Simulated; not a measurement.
# Bi2Ag2S2, a composed functional: a self-consistent calculation at fixed positions

Program: an electronic-structure code (development build), plane waves with its own PAW datasets. The cell is a known structure type with other elements put in, at an estimated volume. It was generated, and needn't be a real material.

## Input

Lengths are in Å, energies in eV and positions fractional. Keys for the starting density, mixing and convergence are left out.

```yaml
crystal:
  lattice:
    - [2.278097, 3.94578, 0.0]
    - [-2.278097, 3.94578, 0.0]
    - [0.0, 0.0, 8.617231]
  atoms:
    - { symbol: Bi, position: [0.3333, 0.3334, 0.75] }
    - { symbol: Bi, position: [0.6666, 0.6667, 0.25] }
    - { symbol: Ag, position: [0.0, 0.0, 0.0] }
    - { symbol: Ag, position: [0.0, 0.0, 0.5] }
    - { symbol: S, position: [0.3333, 0.3334, 0.25] }
    - { symbol: S, position: [0.6666, 0.6667, 0.75] }
kpoints:
  mp_grid: { grid: [5, 5, 2], shift: [0.0, 0.0, 0.5] }
magnetization:
  spin_polarized: false
scf:
  occupations: { method: fermi_dirac }
  lower_state_search: "off"
hamiltonian:
  pseudopotentials: { kind: paw }
  xc:
    exchange: { pbe: { weight: 1.0, kappa: 0.547, mu: 0.1797 } }
    correlation: pbe
basis:
  ecutwfc: 420
```

## Result

- Free energy: -41524.8559 eV per cell, -6920.8093 eV per atom (its zero depends on the PAW datasets)
- Energy extrapolated to zero smearing: -41524.8118 eV per cell
- Valence electrons: 80
- k-points at the start of the run: 9
- Spin: not polarised

Electrons near each atom are the smooth valence density's integral over a sphere (radii in Å: Bi 1.40, Ag 1.40, S 1.32). The spheres may overlap, only waves up to 11 Å⁻¹ are summed, and the values aren't ionic charges.

| Atom | Electrons |
|---|---|
| Bi 1 | 12.75 |
| Bi 2 | 12.75 |
| Ag 3 | 17.83 |
| Ag 4 | 17.83 |
| S 5 | 5.26 |
| S 6 | 5.26 |

Long-wave Fourier components of the smooth valence density, as its integral over the cell times exp(-iG·r), in electrons:

| h k l | d, Å | Re | Im |
|---|---|---|---|
| 0 0 2 | 4.309 | 1.79 | 0.00 |
| 1 1 0 | 3.946 | 15.8 | 0.00 |
| 0 1 0 | 3.946 | 15.8 | 0.00 |
| 1 0 0 | 3.946 | 15.8 | 0.00 |
| 1 1 1 | 3.588 | -10.2 | 0.00 |
| 1 1 -1 | 3.588 | 10.2 | 0.00 |
| 0 1 1 | 3.588 | 10.2 | 0.00 |
| 0 1 -1 | 3.588 | -10.2 | 0.00 |
| 1 0 1 | 3.588 | 10.2 | 0.00 |
| 1 0 -1 | 3.588 | -10.2 | 0.00 |
| 1 1 2 | 2.910 | 34.7 | 0.00 |
| 1 1 -2 | 2.910 | 34.7 | 0.00 |
| 0 1 2 | 2.910 | 34.7 | 0.00 |
| 0 1 -2 | 2.910 | 34.7 | 0.00 |

This state isn't known to be the ground state.
